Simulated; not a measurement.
# NBrSr2, PBE: a self-consistent calculation at fixed positions

Program: an electronic-structure code (development build), plane waves with its own PAW datasets. The cell is a known structure type with other elements put in, at an estimated volume. It was generated, and needn't be a real material.

## Input

Lengths are in Å, energies in eV and positions fractional. Keys for the starting density, mixing and convergence are left out.

```yaml
crystal:
  lattice:
    - [1.962376, 3.398929, 0.0]
    - [-1.962376, 3.398929, 0.0]
    - [0.0, -2.265952, 7.030662]
  atoms:
    - { symbol: "N", position: [0.5, 0.5, 0.5], spin: 0.25 }
    - { symbol: Br, position: [0.0, 0.0, 0.0], spin: 0.25 }
    - { symbol: Sr, position: [0.2308, 0.2308, 0.6924], spin: 0.25 }
    - { symbol: Sr, position: [0.7692, 0.7692, 0.3076], spin: 0.25 }
kpoints:
  mp_grid: { grid: [5, 5, 3], shift: [0.5, 0.5, 0.0] }
magnetization:
  spin_polarized: true
scf:
  occupations: { method: fermi_dirac, width: 0.0205 }
hamiltonian:
  pseudopotentials: { kind: paw }
  xc: pbe
basis:
  ecutwfc: 420
total_charge: -1.0
```

## Result

- Free energy: -10250.4450 eV per cell, -2562.6113 eV per atom (its zero depends on the PAW datasets)
- Energy extrapolated to zero smearing: -10250.4442 eV per cell
- Valence electrons: 33
- k-points at the start of the run: 24
- Spin: collinear
- Total spin moment of the cell: about 0.2 μB

Electrons near each atom are the smooth valence density's integral over a sphere (radii in Å: N 1.02, Br 1.40, Sr 1.40). The spheres may overlap, only waves up to 11 Å⁻¹ are summed, and the values aren't ionic charges. The spin moments are the program's own, from other spheres that don't overlap.

| Atom | Electrons | Spin moment, μB |
|---|---|---|
| N 1 | 4.69 | -0.01 |
| Br 2 | 6.26 | 0.01 |
| Sr 3 | 8.27 | 0.02 |
| Sr 4 | 8.27 | 0.02 |

Long-wave Fourier components of the smooth valence density, as its integral over the cell times exp(-iG·r), in electrons:

| h k l | d, Å | Re | Im |
|---|---|---|---|
| 0 0 1 | 7.031 | -4.96 | 0.00 |
| 0 0 2 | 3.515 | -0.61 | 0.00 |
| 1 0 0 | 3.356 | 0.81 | 0.00 |
| 0 1 0 | 3.356 | 0.81 | 0.00 |
| 1 1 -1 | 3.356 | 0.82 | 0.00 |
| 1 0 -1 | 3.235 | -2.83 | 0.00 |
| 0 1 -1 | 3.235 | -2.83 | 0.00 |
| 1 1 0 | 3.235 | -2.82 | 0.00 |
| 1 0 1 | 2.857 | 13.7 | 0.00 |
| 0 1 1 | 2.857 | 13.7 | 0.00 |
| 1 1 -2 | 2.857 | 13.8 | 0.00 |
| 1 0 -2 | 2.647 | 3.59 | 0.00 |
| 0 1 -2 | 2.647 | 3.59 | 0.00 |
| 1 1 1 | 2.647 | 3.59 | 0.00 |

This state isn't known to be the ground state.
